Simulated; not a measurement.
# N2O8Ag4, LDA: a self-consistent calculation at fixed positions

Program: an electronic-structure code (development build), plane waves with its own PAW datasets. The cell is a known structure type with other elements put in, at an estimated volume, with no exact symmetry. It was generated, and needn't be a real material.

## Input

Lengths are in Å, energies in eV and positions fractional. Keys for the starting density, mixing and convergence are left out.

```yaml
crystal:
  lattice:
    - [-5.58879953, -0.0002518, 0.00197259]
    - [2.79265957, -0.00479114, 4.92698169]
    - [2.79467495, 6.10112175, -0.00707822]
  atoms:
    - { symbol: "N", position: [0.127418, 0.255748, 0.256103] }
    - { symbol: "N", position: [0.881724, 0.764821, 0.747153] }
    - { symbol: O, position: [0.28279, 0.405868, 0.110923] }
    - { symbol: O, position: [0.141798, 0.426153, 0.395909] }
    - { symbol: O, position: [0.2565, 0.078843, 0.378023] }
    - { symbol: O, position: [0.83735, 0.078012, 0.110717] }
    - { symbol: O, position: [0.71609, 0.573533, 0.890769] }
    - { symbol: O, position: [0.870603, 0.581425, 0.624047] }
    - { symbol: O, position: [0.752325, 0.921779, 0.613462] }
    - { symbol: O, position: [0.171451, 0.918214, 0.888695] }
    - { symbol: Ag, position: [0.438843, 0.879046, 0.246688] }
    - { symbol: Ag, position: [0.797455, 0.608313, 0.253869] }
    - { symbol: Ag, position: [0.561344, 0.112392, 0.756228] }
    - { symbol: Ag, position: [0.187577, 0.388267, 0.736533] }
kpoints:
  mp_grid: { grid: [4, 4, 3], shift: [0.0, 0.5, 0.5] }
magnetization:
  spin_polarized: false
scf:
  occupations: { method: methfessel_paxton, width: 0.0156 }
  lower_state_search: "off"
hamiltonian:
  pseudopotentials: { kind: paw }
  xc: lda
basis:
  ecutwfc: 420
```

## Result

- Free energy: -35000.3142 eV per cell, -2500.0224 eV per atom (its zero depends on the PAW datasets)
- Energy extrapolated to zero smearing: -35000.3141 eV per cell
- Valence electrons: 134
- k-points at the start of the run: 24
- Spin: not polarised

Electrons near each atom are the smooth valence density's integral over a sphere (radii in Å: N 1.02, O 0.95, Ag 1.40). The spheres may overlap, only waves up to 11 Å⁻¹ are summed, and the values aren't ionic charges.

| Atom | Electrons |
|---|---|
| N 1 | 5.63 |
| N 2 | 5.77 |
| O 3 | 5.64 |
| O 4 | 5.67 |
| O 5 | 5.64 |
| O 6 | 5.65 |
| O 7 | 5.56 |
| O 8 | 5.68 |
| O 9 | 5.74 |
| O 10 | 5.71 |
| Ag 11 | 17.88 |
| Ag 12 | 17.85 |
| Ag 13 | 17.86 |
| Ag 14 | 17.91 |

Long-wave Fourier components of the smooth valence density, as its integral over the cell times exp(-iG·r), in electrons:

| h k l | d, Å | Re | Im |
|---|---|---|---|
| 0 0 1 | 6.101 | -0.53 | 0.22 |
| 0 1 0 | 4.928 | -0.53 | 0.09 |
| 1 0 -1 | 4.519 | -3.69 | -0.81 |
| 1 -1 0 | 4.516 | -3.58 | 0.83 |
| 1 0 0 | 4.516 | -3.12 | -0.07 |
| 1 -1 -1 | 4.514 | 3.41 | 0.02 |
| 0 1 -1 | 3.837 | -16.6 | -0.36 |
| 0 1 1 | 3.830 | 20.7 | 0.58 |
| 1 0 -2 | 3.122 | 0.79 | 1.09 |
| 1 -1 1 | 3.121 | 0.82 | -3.22 |
| 1 0 1 | 3.118 | -4.16 | 2.80 |
| 1 -1 -2 | 3.118 | -4.87 | 1.97 |
| 0 0 2 | 3.050 | -51.4 | -1.07 |
| 2 -1 -1 | 2.794 | -1.87 | -0.64 |

This state isn't known to be the ground state.
